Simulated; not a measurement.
# Cd6Ga3La2, revPBE +U: a self-consistent calculation at fixed positions

Program: an electronic-structure code (development build), plane waves with its own PAW datasets. The cell is a known structure type with other elements put in, then strained and with its atoms displaced. It was generated, and needn't be a real material.

## Input

Lengths are in Å, energies in eV and positions fractional. Keys for the starting density, mixing and convergence are left out.

```yaml
crystal:
  lattice:
    - [8.459136, -0.052587, -0.049388]
    - [-4.27511, 7.268176, 0.100886]
    - [-0.026585, 0.047359, 4.46298]
  atoms:
    - { symbol: Cd, position: [0.168125, 0.965033, 0.982435] }
    - { symbol: Cd, position: [0.843124, 0.834272, 0.014408] }
    - { symbol: Cd, position: [0.021737, 0.212704, 0.989071] }
    - { symbol: Ga, position: [0.400476, 0.012521, 0.480602] }
    - { symbol: Ga, position: [0.621714, 0.628171, 0.479749] }
    - { symbol: Ga, position: [0.990596, 0.381623, 0.487183] }
    - { symbol: La, position: [0.326913, 0.659413, 0.000355] }
    - { symbol: La, position: [0.683861, 0.342413, 0.975374] }
    - { symbol: Cd, position: [0.71606, 0.99434, 0.494639] }
    - { symbol: Cd, position: [0.319865, 0.300576, 0.50703] }
    - { symbol: Cd, position: [0.011117, 0.717702, 0.516109] }
kpoints:
  mp_grid: { grid: [3, 3, 4], shift: [0.5, 0.5, 0.5] }
magnetization:
  spin_polarized: false
scf:
  occupations: { method: fermi_dirac }
  lower_state_search: "off"
hamiltonian:
  pseudopotentials: { kind: paw }
  xc: revpbe
  hubbard:
    projectors: all-electron-ortho-atomic
    sites: [{ species: Cd, l: d, u_eff: 6.85 }]
basis:
  ecutwfc: 420
```

## Result

- Free energy: -73438.5587 eV per cell, -6676.2326 eV per atom (its zero depends on the PAW datasets)
- Energy extrapolated to zero smearing: -73438.4655 eV per cell
- Valence electrons: 181
- k-points at the start of the run: 18
- Spin: not polarised

Electrons near each atom are the smooth valence density's integral over a sphere (radii in Å: Cd 1.40, Ga 1.40, La 1.40). The spheres may overlap, only waves up to 11 Å⁻¹ are summed, and the values aren't ionic charges.

| Atom | Electrons |
|---|---|
| Cd 1 | 18.96 |
| Cd 2 | 18.96 |
| Cd 3 | 18.86 |
| Ga 4 | 11.94 |
| Ga 5 | 11.97 |
| Ga 6 | 11.99 |
| La 7 | 8.10 |
| La 8 | 8.10 |
| Cd 9 | 18.74 |
| Cd 10 | 18.74 |
| Cd 11 | 18.79 |

Eigenvalues of the Hubbard occupation matrices (for one spin):

- Cd 1 4d: 0.99 1.00 1.00 1.00 1.00
- Cd 2 4d: 0.99 1.00 1.00 1.00 1.00
- Cd 3 4d: 0.99 1.00 1.00 1.00 1.00
- Cd 9 4d: 0.99 1.00 1.00 1.00 1.00
- Cd 10 4d: 1.00 1.00 1.00 1.00 1.00
- Cd 11 4d: 1.00 1.00 1.00 1.00 1.00

Long-wave Fourier components of the smooth valence density, as its integral over the cell times exp(-iG·r), in electrons:

| h k l | d, Å | Re | Im |
|---|---|---|---|
| 1 -1 0 | 7.343 | 24.9 | -2.76 |
| 1 0 0 | 7.265 | 30.1 | -0.90 |
| 0 1 0 | 7.240 | 25.7 | 2.84 |
| 0 0 1 | 4.462 | -19.3 | 0.73 |
| 2 -1 0 | 4.229 | -24.2 | 3.22 |
| 1 -2 0 | 4.215 | -25.1 | -8.40 |
| 1 1 0 | 4.170 | -16.7 | 4.75 |
| 1 -1 -1 | 3.849 | 13.6 | 0.57 |
| 0 1 1 | 3.835 | 19.3 | 1.13 |
| 1 0 1 | 3.803 | 29.8 | -1.01 |
| 1 0 -1 | 3.801 | 22.9 | -7.55 |
| 1 -1 1 | 3.779 | 19.8 | -0.11 |
| 0 1 -1 | 3.763 | 15.2 | 1.21 |
| 2 -2 0 | 3.671 | -12.3 | 0.25 |

This state isn't known to be the ground state.
